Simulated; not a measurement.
# F6Cs, a composed functional: a self-consistent calculation at fixed positions

Program: an electronic-structure code (development build), plane waves with its own PAW datasets. The system is an isolated atom, molecule or cluster in a periodic box.

## Input

Lengths are in Å, energies in eV and positions fractional. Keys for the starting density, mixing and convergence are left out.

```yaml
crystal:
  lattice:
    - [12.212829, 0.0, 0.0]
    - [0.0, 12.298992, 0.0]
    - [0.0, 0.0, 10.153449]
  atoms:
    - { symbol: F, position: [0.688439152, 0.344103613, 0.535842441] }
    - { symbol: F, position: [0.493444174, 0.708029461, 0.646332649] }
    - { symbol: F, position: [0.705969562, 0.581042376, 0.613740559] }
    - { symbol: F, position: [0.294030438, 0.416521145, 0.373887459] }
    - { symbol: F, position: [0.503312325, 0.291970539, 0.353667351] }
    - { symbol: F, position: [0.311932507, 0.652155166, 0.463445118] }
    - { symbol: Cs, position: [0.505773743, 0.494773829, 0.497477979] }
kpoints:
  mp_grid: { grid: [1, 1, 1], shift: [0.0, 0.0, 0.0] }
magnetization:
  spin_polarized: false
scf:
  occupations: { method: fermi_dirac, width: 0.0279 }
  lower_state_search: "off"
hamiltonian:
  pseudopotentials: { kind: paw }
  xc: { exchange: rpbe, correlation: pbe }
basis:
  ecutwfc: 420
```

## Result

- Free energy: -10526.3059 eV per cell, -1503.7580 eV per atom (its zero depends on the PAW datasets)
- Energy extrapolated to zero smearing: -10526.2107 eV per cell
- Valence electrons: 51
- k-points at the start of the run: 1
- Spin: not polarised

Electrons near each atom are the smooth valence density's integral over a sphere (radii in Å: F 0.96, Cs 1.40). The spheres may overlap, only waves up to 11 Å⁻¹ are summed, and the values aren't ionic charges.

| Atom | Electrons |
|---|---|
| F 1 | 6.33 |
| F 2 | 6.32 |
| F 3 | 6.33 |
| F 4 | 6.32 |
| F 5 | 6.33 |
| F 6 | 6.32 |
| Cs 7 | 6.64 |

Long-wave Fourier components of the smooth valence density, as its integral over the cell times exp(-iG·r), in electrons:

| h k l | d, Å | Re | Im |
|---|---|---|---|
| 0 1 0 | 12.299 | -31.5 | -0.45 |
| 1 0 0 | 12.213 | -30.8 | 0.16 |
| 0 0 1 | 10.153 | -39.6 | -0.54 |
| 1 1 0 | 8.666 | 21.4 | 0.13 |
| 1 -1 0 | 8.666 | 12.7 | -0.47 |
| 0 1 1 | 7.830 | 12.8 | 0.68 |
| 0 1 -1 | 7.830 | 37.9 | -0.23 |
| 1 0 1 | 7.808 | 11.6 | -0.31 |
| 1 0 -1 | 7.808 | 34.5 | -0.78 |
| 1 1 1 | 6.592 | 0.29 | 0.36 |
| 1 1 -1 | 6.592 | -39.1 | 0.10 |
| 1 -1 1 | 6.592 | -9.76 | 0.12 |
| 1 -1 -1 | 6.592 | -6.91 | 1.22 |
| 0 2 0 | 6.149 | -2.94 | 0.42 |

This state isn't known to be the ground state.
